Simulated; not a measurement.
# F6NiSn, r2SCAN: a self-consistent calculation at fixed positions

Program: an electronic-structure code (development build), plane waves with its own PAW datasets. The cell is a known structure type with other elements put in, at an estimated volume. It was generated, and needn't be a real material.

## Input

Lengths are in Å, energies in eV and positions fractional. Keys for the starting density, mixing and convergence are left out.

```yaml
crystal:
  lattice:
    - [2.5507069, 4.41795448, 0.0]
    - [-2.5507069, 4.41795448, 0.0]
    - [-2.5507069, 1.47264782, 4.58100095]
  atoms:
    - { symbol: F, position: [0.421, 0.56, 0.249] }
    - { symbol: F, position: [0.019, 0.172, 0.249] }
    - { symbol: F, position: [0.809, 0.77, 0.249] }
    - { symbol: F, position: [0.579, 0.44, 0.751] }
    - { symbol: F, position: [0.981, 0.828, 0.751] }
    - { symbol: F, position: [0.191, 0.23, 0.751] }
    - { symbol: Ni, position: [0.5, 0.0, 0.5], spin: -0.36 }
    - { symbol: Sn, position: [0.0, 0.0, 0.0] }
kpoints:
  mp_grid: { grid: [4, 5, 4], shift: [0.0, 0.5, 0.5] }
magnetization:
  spin_polarized: true
scf:
  occupations: { method: fermi_dirac }
  lower_state_search: "off"
hamiltonian:
  pseudopotentials: { kind: paw }
  xc: r2scan
basis:
  ecutwfc: 500
```

## Result

- Free energy: -16743.1804 eV per cell, -2092.8976 eV per atom (its zero depends on the PAW datasets)
- Valence electrons: 74
- Spin: collinear
- Total spin moment of the cell: about -2.0 μB

Electrons near each atom are the smooth valence density's integral over a sphere (radii in Å: F 0.96, Ni 1.38, Sn 1.40). The spheres may overlap, only waves up to 11 Å⁻¹ are summed, and the values aren't ionic charges. The spin moments are the program's own, from other spheres that don't overlap.

| Atom | Electrons | Spin moment, μB |
|---|---|---|
| F 1 | 6.75 | -0.03 |
| F 2 | 6.75 | -0.03 |
| F 3 | 6.75 | -0.03 |
| F 4 | 6.75 | -0.03 |
| F 5 | 6.75 | -0.03 |
| F 6 | 6.75 | -0.03 |
| Ni 7 | 16.42 | -1.80 |
| Sn 8 | 13.05 | 0.00 |

Long-wave Fourier components of the smooth valence density, as its integral over the cell times exp(-iG·r), in electrons:

| h k l | d, Å | Re | Im |
|---|---|---|---|
| 0 0 1 | 4.581 | -4.71 | 0.00 |
| 0 1 1 | 4.206 | 0.93 | 0.00 |
| 1 1 0 | 4.206 | 0.93 | 0.00 |
| 1 0 0 | 4.206 | 0.93 | 0.00 |
| 0 1 0 | 3.716 | 19.6 | 0.00 |
| 1 0 -1 | 3.716 | 19.6 | 0.00 |
| 1 1 1 | 3.716 | 19.6 | 0.00 |
| 0 1 2 | 2.712 | 23.6 | 0.00 |
| 1 0 1 | 2.712 | 23.6 | 0.00 |
| 1 1 -1 | 2.712 | 23.6 | 0.00 |
| 1 2 1 | 2.551 | 6.11 | 0.00 |
| 1 -1 -1 | 2.551 | 6.11 | 0.00 |
| 2 1 0 | 2.551 | 6.11 | 0.00 |
| 0 1 -1 | 2.334 | -9.81 | 0.00 |

This state isn't known to be the ground state.
